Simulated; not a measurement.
# Na4Ge2As4, PBE: a self-consistent calculation at fixed positions

Program: an electronic-structure code (development build), plane waves with its own PAW datasets. The cell is a known structure type with other elements put in, at an estimated volume. It was generated, and needn't be a real material.

## Input

Lengths are in Å, energies in eV and positions fractional. Keys for the starting density, mixing and convergence are left out.

```yaml
crystal:
  lattice:
    - [0.0, 0.0, 5.752661]
    - [6.462783, -3.392009, 2.87633]
    - [6.462783, 3.392009, -2.87633]
  atoms:
    - { symbol: Na, position: [0.3356, 0.0173, 0.6885] }
    - { symbol: Na, position: [0.6644, 0.9827, 0.3115] }
    - { symbol: Na, position: [0.1644, 0.6885, 0.0173] }
    - { symbol: Na, position: [0.8356, 0.3115, 0.9827] }
    - { symbol: Ge, position: [0.25, 0.5, 0.5] }
    - { symbol: Ge, position: [0.75, 0.5, 0.5] }
    - { symbol: As, position: [0.3458, 0.7452, 0.4368] }
    - { symbol: As, position: [0.6542, 0.2548, 0.5632] }
    - { symbol: As, position: [0.1542, 0.4368, 0.7452] }
    - { symbol: As, position: [0.8458, 0.5632, 0.2548] }
kpoints:
  mp_grid: { grid: [4, 3, 3], shift: [0.0, 0.0, 0.0] }
magnetization:
  spin_polarized: false
scf:
  occupations: { method: gaussian, width: 0.2206 }
  lower_state_search: "off"
hamiltonian:
  pseudopotentials: { kind: paw }
  xc: pbe
basis:
  ecutwfc: 420
```

## Result

- Free energy: -33956.4518 eV per cell, -3395.6452 eV per atom (its zero depends on the PAW datasets)
- Energy extrapolated to zero smearing: -33956.4492 eV per cell
- Valence electrons: 124
- k-points at the start of the run: 14
- Spin: not polarised

Electrons near each atom are the smooth valence density's integral over a sphere (radii in Å: Na 1.40, Ge 1.40, As 1.40). The spheres may overlap, only waves up to 11 Å⁻¹ are summed, and the values aren't ionic charges.

| Atom | Electrons |
|---|---|
| Na 1 | 8.16 |
| Na 2 | 8.16 |
| Na 3 | 8.16 |
| Na 4 | 8.16 |
| Ge 5 | 14.27 |
| Ge 6 | 14.27 |
| As 7 | 14.66 |
| As 8 | 14.66 |
| As 9 | 14.66 |
| As 10 | 14.66 |

Long-wave Fourier components of the smooth valence density, as its integral over the cell times exp(-iG·r), in electrons:

| h k l | d, Å | Re | Im |
|---|---|---|---|
| 0 1 1 | 6.463 | 39.1 | 0.00 |
| 0 0 1 | 6.007 | -40.7 | 0.00 |
| 0 1 0 | 6.007 | -40.7 | 0.00 |
| 0 2 1 | 3.637 | -30.9 | 0.00 |
| 0 1 2 | 3.637 | -30.9 | 0.00 |
| 1 1 1 | 3.630 | -10.7 | 0.00 |
| 1 2 0 | 3.630 | 10.7 | 0.00 |
| 1 -1 -1 | 3.630 | 10.7 | 0.00 |
| 1 0 -2 | 3.630 | -10.7 | 0.00 |
| 0 1 -1 | 3.392 | -8.19 | 0.00 |
| 0 2 2 | 3.231 | -30.7 | 0.00 |
| 0 0 2 | 3.003 | 16.7 | 0.00 |
| 0 2 0 | 3.003 | 16.7 | 0.00 |
| 2 1 -1 | 2.876 | 47.0 | 0.00 |

This state isn't known to be the ground state.
